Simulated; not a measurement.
# Li6Sm2Bi4, PBE: a self-consistent calculation at fixed positions

Program: an electronic-structure code (development build), plane waves with its own PAW datasets. The cell is a known structure type with other elements put in, at an estimated volume. It was generated, and needn't be a real material.

## Input

Lengths are in Å, energies in eV and positions fractional. Keys for the starting density, mixing and convergence are left out.

```yaml
crystal:
  lattice:
    - [2.33113511, 4.03764571, 0.0]
    - [-2.33113511, 4.03764571, 7.39696775]
    - [4.66227022, 0.0, 7.39696775]
  atoms:
    - { symbol: Li, position: [0.1785, 0.4882, 0.1548] }
    - { symbol: Li, position: [0.6785, 0.9882, 0.6548] }
    - { symbol: Li, position: [0.3215, 0.0118, 0.3452] }
    - { symbol: Li, position: [0.8215, 0.5118, 0.8452] }
    - { symbol: Li, position: [0.25, 0.75, 0.75] }
    - { symbol: Li, position: [0.75, 0.25, 0.25] }
    - { symbol: Sm, position: [0.0, 0.0, 0.0], spin: 5.0 }
    - { symbol: Sm, position: [0.5, 0.5, 0.5], spin: -5.0 }
    - { symbol: Bi, position: [0.37694, 0.28976, 0.95636] }
    - { symbol: Bi, position: [0.87694, 0.78976, 0.45636] }
    - { symbol: Bi, position: [0.12306, 0.21024, 0.54364] }
    - { symbol: Bi, position: [0.62306, 0.71024, 0.04364] }
kpoints:
  mp_grid: { grid: [4, 3, 3], shift: [0.5, 0.0, 0.0] }
magnetization:
  spin_polarized: true
scf:
  occupations: { method: fermi_dirac }
hamiltonian:
  pseudopotentials: { kind: paw }
  xc: pbe
basis:
  ecutwfc: 420
```

## Result

- Free energy: -67311.6333 eV per cell, -5609.3028 eV per atom (its zero depends on the PAW datasets)
- Energy extrapolated to zero smearing: -67311.3655 eV per cell
- Valence electrons: 110
- k-points at the start of the run: 18
- Spin: collinear
- Total spin moment of the cell: about 0.0 μB

Electrons near each atom are the smooth valence density's integral over a sphere (radii in Å: Li 1.40, Sm 1.40, Bi 1.40). The spheres may overlap, only waves up to 11 Å⁻¹ are summed, and the values aren't ionic charges. The spin moments are the program's own, from other spheres that don't overlap.

| Atom | Electrons | Spin moment, μB |
|---|---|---|
| Li 1 | 2.74 | -0.01 |
| Li 2 | 2.74 | 0.01 |
| Li 3 | 2.74 | 0.01 |
| Li 4 | 2.74 | -0.01 |
| Li 5 | 2.51 | 0.00 |
| Li 6 | 2.51 | 0.00 |
| Sm 7 | 13.72 | 5.58 |
| Sm 8 | 13.72 | -5.58 |
| Bi 9 | 13.01 | -0.01 |
| Bi 10 | 13.01 | 0.01 |
| Bi 11 | 13.01 | 0.01 |
| Bi 12 | 13.01 | -0.01 |

Long-wave Fourier components of the smooth valence density, as its integral over the cell times exp(-iG·r), in electrons:

| h k l | d, Å | Re | Im |
|---|---|---|---|
| 0 1 1 | 7.397 | 17.5 | 0.00 |
| 1 0 1 | 4.038 | 1.22 | 0.00 |
| 1 1 0 | 4.038 | 1.21 | 0.00 |
| 0 1 -1 | 4.038 | 1.17 | 0.00 |
| 0 2 2 | 3.699 | -15.8 | 0.00 |
| 1 -1 0 | 3.544 | 45.0 | 0.00 |
| 1 0 -1 | 3.544 | -8.68 | 0.00 |
| 1 1 2 | 3.544 | -8.68 | 0.00 |
| 1 2 1 | 3.544 | 45.0 | 0.00 |
| 0 0 2 | 3.544 | 45.0 | 0.00 |
| 0 2 0 | 3.544 | -8.70 | 0.00 |
| 1 2 3 | 2.727 | 27.0 | 0.00 |
| 1 -2 -1 | 2.727 | 41.3 | 0.00 |
| 1 -1 -2 | 2.727 | 27.0 | 0.00 |

This state isn't known to be the ground state. An open f shell has many self-consistent states, and a run often ends in a higher one.
